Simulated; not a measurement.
# Y3O10H2, PBE: a self-consistent calculation at fixed positions

Program: an electronic-structure code (development build), plane waves with its own PAW datasets. The cell is a known structure type with other elements put in, at an estimated volume. It was generated, and needn't be a real material.

## Input

Lengths are in Å, energies in eV and positions fractional. Keys for the starting density, mixing and convergence are left out.

```yaml
crystal:
  lattice:
    - [3.591814, -1.677573, 4.229744]
    - [0.2038, 7.435483, 0.0]
    - [-3.220583, -1.677573, 4.229744]
  atoms:
    - { symbol: "Y", position: [0.43, 0.255, 0.543] }
    - { symbol: "Y", position: [0.57, 0.745, 0.457] }
    - { symbol: O, position: [0.066, 0.249, 0.899] }
    - { symbol: O, position: [0.934, 0.751, 0.101] }
    - { symbol: H, position: [0.23, 0.571, 0.891] }
    - { symbol: H, position: [0.77, 0.429, 0.109] }
    - { symbol: O, position: [0.735, 0.861, 0.687] }
    - { symbol: O, position: [0.265, 0.139, 0.313] }
    - { symbol: O, position: [0.7, 0.028, 0.28] }
    - { symbol: O, position: [0.3, 0.972, 0.72] }
    - { symbol: O, position: [0.616, 0.337, 0.821] }
    - { symbol: O, position: [0.384, 0.663, 0.179] }
    - { symbol: "Y", position: [0.0, 0.0, 0.0] }
    - { symbol: O, position: [0.302, 0.556, 0.683] }
    - { symbol: O, position: [0.698, 0.444, 0.317] }
kpoints:
  mp_grid: { grid: [4, 3, 4], shift: [0.0, 0.0, 0.5] }
magnetization:
  spin_polarized: false
scf:
  occupations: { method: gaussian, width: 0.1452 }
  lower_state_search: "off"
hamiltonian:
  pseudopotentials: { kind: paw }
  xc: pbe
basis:
  ecutwfc: 420
```

## Result

- Free energy: -17236.2544 eV per cell, -1149.0836 eV per atom (its zero depends on the PAW datasets)
- Energy extrapolated to zero smearing: -17236.1214 eV per cell
- Valence electrons: 95
- k-points at the start of the run: 24
- Spin: not polarised

Electrons near each atom are the smooth valence density's integral over a sphere (radii in Å: Y 1.40, O 0.95, H 0.66). The spheres may overlap, only waves up to 11 Å⁻¹ are summed, and the values aren't ionic charges.

| Atom | Electrons |
|---|---|
| Y 1 | 10.07 |
| Y 2 | 10.07 |
| O 3 | 5.43 |
| O 4 | 5.43 |
| H 5 | 0.76 |
| H 6 | 0.76 |
| O 7 | 5.72 |
| O 8 | 5.72 |
| O 9 | 5.52 |
| O 10 | 5.52 |
| O 11 | 5.34 |
| O 12 | 5.34 |
| Y 13 | 9.67 |
| O 14 | 5.65 |
| O 15 | 5.65 |

Long-wave Fourier components of the smooth valence density, as its integral over the cell times exp(-iG·r), in electrons:

| h k l | d, Å | Re | Im |
|---|---|---|---|
| 0 1 0 | 6.912 | 9.07 | 0.00 |
| 1 0 0 | 5.447 | -12.7 | 0.00 |
| 0 0 1 | 5.164 | -3.74 | 0.00 |
| 0 1 -1 | 4.774 | -1.10 | 0.00 |
| 1 -1 0 | 4.769 | 18.6 | 0.00 |
| 1 -1 1 | 4.402 | 0.17 | 0.00 |
| 1 0 1 | 4.230 | 34.1 | 0.00 |
| 1 1 0 | 3.913 | 3.88 | 0.00 |
| 0 1 1 | 3.701 | 8.17 | 0.00 |
| 0 2 0 | 3.456 | -4.70 | 0.00 |
| 1 0 -1 | 3.400 | 15.4 | 0.00 |
| 1 -2 1 | 3.349 | -1.11 | 0.00 |
| 0 2 -1 | 3.295 | 17.2 | 0.00 |
| 1 -2 0 | 3.226 | 23.6 | 0.00 |

This state isn't known to be the ground state.
